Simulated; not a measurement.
# PrRh, PBE +U: a self-consistent calculation at fixed positions

Program: an electronic-structure code (development build), plane waves with its own PAW datasets. The cell is a known structure type with other elements put in, then strained and with its atoms displaced. It was generated, and needn't be a real material.

## Input

Lengths are in Å, energies in eV and positions fractional. Keys for the starting density, mixing and convergence are left out.

```yaml
crystal:
  lattice:
    - [3.562466, 0.007905, 0.012368]
    - [0.007905, 3.54446, -0.040843]
    - [0.012368, -0.040843, 3.488811]
  atoms:
    - { symbol: Pr, position: [0.989736, 0.949183, 0.887752], spin: 2.0 }
    - { symbol: Rh, position: [0.520611, 0.492858, 0.441375], spin: -1.0 }
kpoints:
  mp_grid: { grid: [5, 5, 5], shift: [0.0, 0.0, 0.5] }
magnetization:
  spin_polarized: true
scf:
  occupations: { method: cold, width: 0.064 }
hamiltonian:
  pseudopotentials: { kind: paw }
  xc: pbe
  hubbard:
    projectors: all-electron-ortho-atomic
    sites:
      - { species: Pr, l: f, u: 4.04, j: 0.89 }
      - { species: Rh, l: d, u: 2.02, j: 0.92 }
basis:
  ecutwfc: 420
```

## Result

- Free energy: -13337.7819 eV per cell, -6668.8909 eV per atom (its zero depends on the PAW datasets)
- Energy extrapolated to zero smearing: -13337.7819 eV per cell
- Valence electrons: 30
- k-points at the start of the run: 63
- Spin: collinear
- Total spin moment of the cell: about 1.9 μB

Electrons near each atom are the smooth valence density's integral over a sphere (radii in Å: Pr 1.40, Rh 1.40). The spheres may overlap, only waves up to 11 Å⁻¹ are summed, and the values aren't ionic charges. The spin moments are the program's own, from other spheres that don't overlap.

| Atom | Electrons | Spin moment, μB |
|---|---|---|
| Pr 1 | 10.52 | 1.99 |
| Rh 2 | 16.26 | -0.22 |

Long-wave Fourier components of the smooth valence density, as its integral over the cell times exp(-iG·r), in electrons:

| h k l | d, Å | Re | Im |
|---|---|---|---|
| 1 0 0 | 3.562 | -5.21 | 2.05 |
| 0 1 0 | 3.544 | -5.64 | 1.65 |
| 0 0 1 | 3.488 | -6.11 | 0.08 |
| 1 1 0 | 2.518 | 12.9 | 0.79 |
| 0 1 -1 | 2.515 | 12.5 | -4.45 |
| 1 -1 0 | 2.507 | 12.9 | -2.60 |
| 1 0 1 | 2.501 | 11.7 | 4.98 |
| 1 0 -1 | 2.483 | 11.1 | -6.69 |
| 0 1 1 | 2.458 | 10.2 | 6.93 |
| 1 -1 1 | 2.057 | -4.39 | -0.17 |
| 1 1 -1 | 2.053 | -3.69 | 2.18 |
| 1 1 1 | 2.031 | -5.30 | 0.39 |
| 1 -1 -1 | 2.015 | -4.29 | 1.40 |
| 2 0 0 | 1.781 | 6.88 | -1.19 |

This state isn't known to be the ground state. An open f shell has many self-consistent states, and a run often ends in a higher one.
